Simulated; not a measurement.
# Cs2NiF6Na, a composed functional: a self-consistent calculation at fixed positions

Program: an electronic-structure code (development build), plane waves with its own PAW datasets. The cell is a known structure type with other elements put in, then strained and with its atoms displaced. It was generated, and needn't be a real material.

## Input

Lengths are in Å, energies in eV and positions fractional. Keys for the starting density, mixing and convergence are left out.

```yaml
crystal:
  lattice:
    - [0.025041, 4.229379, 4.178955]
    - [4.214465, -0.005434, 4.20943]
    - [4.218254, 4.263643, -0.009222]
  atoms:
    - { symbol: Cs, position: [0.233171, 0.229277, 0.274261] }
    - { symbol: Cs, position: [0.742057, 0.745557, 0.751146] }
    - { symbol: Ni, position: [0.014362, 0.005067, 0.971349] }
    - { symbol: F, position: [0.751206, 0.222051, 0.236577] }
    - { symbol: F, position: [0.244747, 0.775708, 0.222257] }
    - { symbol: F, position: [0.221884, 0.76954, 0.777559] }
    - { symbol: F, position: [0.816851, 0.212989, 0.76846] }
    - { symbol: F, position: [0.23651, 0.21093, 0.785332] }
    - { symbol: F, position: [0.781161, 0.769846, 0.225097] }
    - { symbol: Na, position: [0.532844, 0.470031, 0.486452] }
kpoints:
  mp_grid: { grid: [4, 4, 4], shift: [0.5, 0.5, 0.0] }
magnetization:
  spin_polarized: false
scf:
  occupations: { method: gaussian, width: 0.0527 }
  lower_state_search: "off"
hamiltonian:
  pseudopotentials: { kind: paw }
  xc:
    exchange: { pbe: { weight: 1.0, kappa: 1.239, mu: 0.1359 } }
    correlation: { pbe: { weight: 1.0, beta: 0.0465 } }
basis:
  ecutwfc: 420
```

## Result

- Free energy: -23311.8105 eV per cell, -2331.1810 eV per atom (its zero depends on the PAW datasets)
- Energy extrapolated to zero smearing: -23311.8031 eV per cell
- Valence electrons: 87
- k-points at the start of the run: 32
- Spin: not polarised

Electrons near each atom are the smooth valence density's integral over a sphere (radii in Å: Cs 1.40, Ni 1.38, F 0.96, Na 1.40). The spheres may overlap, only waves up to 11 Å⁻¹ are summed, and the values aren't ionic charges.

| Atom | Electrons |
|---|---|
| Cs 1 | 6.76 |
| Cs 2 | 6.75 |
| Ni 3 | 18.91 |
| F 4 | 6.68 |
| F 5 | 6.67 |
| F 6 | 6.71 |
| F 7 | 6.78 |
| F 8 | 6.72 |
| F 9 | 6.67 |
| Na 10 | 8.43 |

Long-wave Fourier components of the smooth valence density, as the integral over the cell of the density times exp(-iG·r), in electrons:

| h k l | d, Å | Re | Im |
|---|---|---|---|
| 0 0 1 | 4.887 | 12.9 | 1.97 |
| 0 1 0 | 4.882 | 15.5 | -1.55 |
| 1 1 1 | 4.873 | 14.3 | 0.13 |
| 1 0 0 | 4.835 | 14.2 | -0.36 |
| 1 0 1 | 4.249 | 25.8 | 1.80 |
| 0 1 1 | 4.204 | 24.9 | 5.62 |
| 1 1 0 | 4.199 | 25.4 | -4.16 |
| 0 1 -1 | 3.001 | 16.0 | -1.44 |
| 1 1 2 | 2.999 | 15.6 | 4.31 |
| 1 2 1 | 2.978 | 15.7 | 0.63 |
| 1 -1 0 | 2.978 | 15.8 | -2.95 |
| 2 1 1 | 2.973 | 16.4 | 5.26 |
| 1 0 -1 | 2.963 | 14.5 | -8.09 |
| 1 0 2 | 2.567 | 5.21 | 3.84 |

This state isn't known to be the ground state. Spin polarisation was switched off, and a magnetic state may lie much lower.
